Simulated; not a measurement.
# I6PdCs2, r2SCAN with spin-orbit coupling: a self-consistent calculation at fixed positions

Program: an electronic-structure code (development build), plane waves with its own PAW datasets. The cell is a known structure type with other elements put in, then strained and with its atoms displaced. It was generated, and needn't be a real material.

## Input

Lengths are in Å, energies in eV and positions fractional. Keys for the starting density, mixing and convergence are left out.

```yaml
crystal:
  lattice:
    - [-0.067246, 5.700398, 5.791589]
    - [5.616295, 0.031522, 5.69282]
    - [5.630331, 5.615665, 0.017487]
  atoms:
    - { symbol: I, position: [0.763591, 0.239576, 0.246208] }
    - { symbol: I, position: [0.247168, 0.759697, 0.236939] }
    - { symbol: I, position: [0.236646, 0.770204, 0.756246] }
    - { symbol: I, position: [0.763034, 0.246761, 0.751085] }
    - { symbol: I, position: [0.235346, 0.227967, 0.759533] }
    - { symbol: I, position: [0.769578, 0.763321, 0.227616] }
    - { symbol: Pd, position: [0.004409, 0.995003, 0.995662] }
    - { symbol: Cs, position: [0.24686, 0.262486, 0.253495] }
    - { symbol: Cs, position: [0.739538, 0.761135, 0.737487] }
kpoints:
  mp_grid: { grid: [3, 3, 3], shift: [0.5, 0.5, 0.0] }
magnetization:
  noncollinear: true
  spin_orbit: true
scf:
  occupations: { method: fermi_dirac }
hamiltonian:
  pseudopotentials: { kind: paw_fr }
  xc: r2scan
basis:
  ecutwfc: 500
```

## Result

- Free energy: -63429.1840 eV per cell, -7047.6871 eV per atom (its zero depends on the PAW datasets)
- Energy extrapolated to zero smearing: -63429.1525 eV per cell
- Valence electrons: 138
- k-points at the start of the run: 14
- Spin: spinor wavefunctions, with every site's spin moment under 0.01 μB

Electrons near each atom are the smooth valence density's integral over a sphere (radii in Å: I 1.40, Pd 1.40, Cs 1.40). The spheres may overlap, only waves up to 11 Å⁻¹ are summed, and the values aren't ionic charges.

| Atom | Electrons |
|---|---|
| I 1 | 15.07 |
| I 2 | 15.08 |
| I 3 | 15.10 |
| I 4 | 15.07 |
| I 5 | 15.10 |
| I 6 | 15.10 |
| Pd 7 | 17.26 |
| Cs 8 | 6.68 |
| Cs 9 | 6.69 |

Long-wave Fourier components of the smooth valence density, as its integral over the cell times exp(-iG·r), in electrons:

| h k l | d, Å | Re | Im |
|---|---|---|---|
| 1 0 0 | 6.652 | 23.2 | -0.54 |
| 1 1 1 | 6.548 | 23.7 | 0.59 |
| 0 0 1 | 6.521 | 20.8 | 0.56 |
| 0 1 0 | 6.500 | 23.5 | 0.47 |
| 1 1 0 | 5.732 | 32.5 | -2.30 |
| 0 1 1 | 5.656 | 32.0 | 5.05 |
| 1 0 1 | 5.641 | 31.9 | -0.59 |
| 2 1 1 | 4.062 | -1.15 | -0.30 |
| 1 0 -1 | 4.055 | -1.23 | -1.16 |
| 1 -1 0 | 4.013 | -1.50 | -1.23 |
| 1 2 1 | 3.998 | -1.01 | -0.92 |
| 0 1 -1 | 3.980 | -1.39 | 0.30 |
| 1 1 2 | 3.976 | -1.94 | 3.91 |
| 2 1 0 | 3.483 | 8.93 | -0.45 |

This state isn't known to be the ground state.
